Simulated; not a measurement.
# Se2Yb2Ge2, PBE: a self-consistent calculation at fixed positions

Program: an electronic-structure code (development build), plane waves with its own PAW datasets. The cell is a known structure type with other elements put in, at an estimated volume. It was generated, and needn't be a real material.

## Input

Lengths are in Å, energies in eV and positions fractional. Keys for the starting density, mixing and convergence are left out.

```yaml
crystal:
  lattice:
    - [0.0, 4.26315975, 0.0]
    - [5.79141116, -2.13158038, 0.0]
    - [-1.31938422, 2.13158038, -5.81123069]
  atoms:
    - { symbol: Se, position: [0.19929, 0.80653, 0.40795] }
    - { symbol: Se, position: [0.80071, 0.19347, 0.59205] }
    - { symbol: Yb, position: [0.4405, 0.65864, 0.77764] }
    - { symbol: Yb, position: [0.5595, 0.34136, 0.22236] }
    - { symbol: Ge, position: [0.15497, 0.11527, 0.80533] }
    - { symbol: Ge, position: [0.84503, 0.88473, 0.19467] }
kpoints:
  mp_grid: { grid: [5, 3, 3], shift: [0.0, 0.5, 0.0] }
magnetization:
  spin_polarized: true
scf:
  occupations: { method: fermi_dirac, width: 0.077 }
hamiltonian:
  pseudopotentials: { kind: paw }
  xc: pbe
basis:
  ecutwfc: 420
```

## Result

- Free energy: -47120.1562 eV per cell, -7853.3594 eV per atom (its zero depends on the PAW datasets)
- Energy extrapolated to zero smearing: -47120.1050 eV per cell
- Valence electrons: 108
- k-points at the start of the run: 23
- Spin: collinear, with every site's spin moment under 0.01 μB

Electrons near each atom are the smooth valence density's integral over a sphere (radii in Å: Se 1.40, Yb 1.40, Ge 1.40). The spheres may overlap, only waves up to 11 Å⁻¹ are summed, and the values aren't ionic charges.

| Atom | Electrons |
|---|---|
| Se 1 | 15.09 |
| Se 2 | 15.09 |
| Yb 3 | 21.96 |
| Yb 4 | 21.96 |
| Ge 5 | 12.88 |
| Ge 6 | 12.88 |

Long-wave Fourier components of the smooth valence density, as its integral over the cell times exp(-iG·r), in electrons:

| h k l | d, Å | Re | Im |
|---|---|---|---|
| 0 0 1 | 5.811 | -7.96 | 0.00 |
| 0 1 0 | 5.648 | 5.44 | 0.00 |
| 0 1 -1 | 4.590 | -0.93 | 0.00 |
| 1 0 0 | 3.866 | -14.5 | 0.00 |
| 1 -1 1 | 3.866 | -14.5 | 0.00 |
| 1 0 1 | 3.685 | 8.96 | 0.00 |
| 1 -1 0 | 3.685 | 8.94 | 0.00 |
| 0 1 1 | 3.665 | -9.34 | 0.00 |
| 0 0 2 | 2.906 | -36.2 | 0.00 |
| 1 0 -1 | 2.894 | -22.4 | 0.00 |
| 1 -1 2 | 2.894 | -22.4 | 0.00 |
| 0 1 -2 | 2.853 | 27.7 | 0.00 |
| 1 1 0 | 2.853 | 44.5 | 0.00 |
| 1 -2 1 | 2.853 | 44.5 | 0.00 |

This state isn't known to be the ground state.
